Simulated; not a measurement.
# Sn3S, r2SCAN: a self-consistent calculation at fixed positions

Program: an electronic-structure code (development build), plane waves with its own PAW datasets. The cell is a known structure type with other elements put in, at an estimated volume. It was generated, and needn't be a real material.

## Input

Lengths are in Å, energies in eV and positions fractional. Keys for the starting density, mixing and convergence are left out.

```yaml
crystal:
  lattice:
    - [4.713822, 0.0, 0.0]
    - [0.0, 4.713822, 0.0]
    - [0.0, 0.0, 4.713822]
  atoms:
    - { symbol: Sn, position: [0.0, 0.5, 0.5] }
    - { symbol: Sn, position: [0.5, 0.0, 0.5] }
    - { symbol: Sn, position: [0.5, 0.5, 0.0] }
    - { symbol: S, position: [0.0, 0.0, 0.0] }
kpoints:
  mp_grid: { grid: [4, 4, 4], shift: [0.5, 0.5, 0.5] }
magnetization:
  spin_polarized: false
scf:
  occupations: { method: fermi_dirac, width: 0.1466 }
  lower_state_search: "off"
hamiltonian:
  pseudopotentials: { kind: paw }
  xc: r2scan
basis:
  ecutwfc: 500
```

## Result

- Free energy: -19020.6955 eV per cell, -4755.1739 eV per atom (its zero depends on the PAW datasets)
- Energy extrapolated to zero smearing: -19020.6428 eV per cell
- Valence electrons: 48
- k-points at the start of the run: 4
- Spin: not polarised

Electrons near each atom are the smooth valence density's integral over a sphere (radii in Å: Sn 1.40, S 1.32). The spheres may overlap, only waves up to 11 Å⁻¹ are summed, and the values aren't ionic charges.

| Atom | Electrons |
|---|---|
| Sn 1 | 12.05 |
| Sn 2 | 12.05 |
| Sn 3 | 12.05 |
| S 4 | 5.07 |

Long-wave Fourier components of the smooth valence density, as its integral over the cell times exp(-iG·r), in electrons:

| h k l | d, Å | Re | Im |
|---|---|---|---|
| 0 0 1 | 4.714 | -6.54 | 0.00 |
| 0 1 0 | 4.714 | -6.54 | 0.00 |
| 1 0 0 | 4.714 | -6.54 | 0.00 |
| 0 1 1 | 3.333 | -5.63 | 0.00 |
| 0 1 -1 | 3.333 | -5.63 | 0.00 |
| 1 0 1 | 3.333 | -5.63 | 0.00 |
| 1 0 -1 | 3.333 | -5.63 | 0.00 |
| 1 1 0 | 3.333 | -5.63 | 0.00 |
| 1 -1 0 | 3.333 | -5.63 | 0.00 |
| 1 1 1 | 2.721 | 24.4 | 0.00 |
| 1 1 -1 | 2.721 | 24.4 | 0.00 |
| 1 -1 1 | 2.721 | 24.4 | 0.00 |
| 1 -1 -1 | 2.721 | 24.4 | 0.00 |
| 0 0 2 | 2.357 | 20.6 | 0.00 |

This state isn't known to be the ground state.
